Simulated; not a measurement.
# ThTe, PBE: a self-consistent calculation at fixed positions

Program: an electronic-structure code (development build), plane waves with its own PAW datasets. The cell matches entry 1539714 of the Crystallography Open Database, at 1.038 times its volume per atom.

## Input

Lengths are in Å, energies in eV and positions fractional. Keys for the starting density, mixing and convergence are left out.

```yaml
crystal:
  lattice:
    - [3.886295, 0.0, 0.0]
    - [0.0, 3.886295, 0.0]
    - [0.0, 0.0, 3.886295]
  atoms:
    - { symbol: Th, position: [0.5, 0.5, 0.5] }
    - { symbol: Te, position: [0.0, 0.0, 0.0] }
kpoints:
  mp_grid: { grid: [5, 5, 5], shift: [0.5, 0.5, 0.5] }
magnetization:
  spin_polarized: false
scf:
  occupations: { method: fermi_dirac }
  lower_state_search: "off"
hamiltonian:
  pseudopotentials: { kind: paw }
  xc: pbe
basis:
  ecutwfc: 420
```

## Result

- Free energy: -20215.8040 eV per cell, -10107.9020 eV per atom (its zero depends on the PAW datasets)
- Energy extrapolated to zero smearing: -20215.7776 eV per cell
- Valence electrons: 28
- k-points at the start of the run: 10
- Spin: not polarised

Electrons near each atom are the smooth valence density's integral over a sphere (radii in Å: Th 1.40, Te 1.40). The spheres may overlap, only waves up to 11 Å⁻¹ are summed, and the values aren't ionic charges.

| Atom | Electrons |
|---|---|
| Th 1 | 8.53 |
| Te 2 | 14.21 |

Long-wave Fourier components of the smooth valence density, as its integral over the cell times exp(-iG·r), in electrons:

| h k l | d, Å | Re | Im |
|---|---|---|---|
| 0 0 1 | 3.886 | 5.54 | 0.00 |
| 0 1 0 | 3.886 | 5.54 | 0.00 |
| 1 0 0 | 3.886 | 5.54 | 0.00 |
| 0 1 1 | 2.748 | 11.7 | 0.00 |
| 0 1 -1 | 2.748 | 11.7 | 0.00 |
| 1 0 1 | 2.748 | 11.7 | 0.00 |
| 1 0 -1 | 2.748 | 11.7 | 0.00 |
| 1 1 0 | 2.748 | 11.7 | 0.00 |
| 1 -1 0 | 2.748 | 11.7 | 0.00 |
| 1 1 1 | 2.244 | 5.26 | 0.00 |
| 1 1 -1 | 2.244 | 5.26 | 0.00 |
| 1 -1 1 | 2.244 | 5.26 | 0.00 |
| 1 -1 -1 | 2.244 | 5.26 | 0.00 |
| 0 0 2 | 1.943 | 6.70 | 0.00 |

This state isn't known to be the ground state.
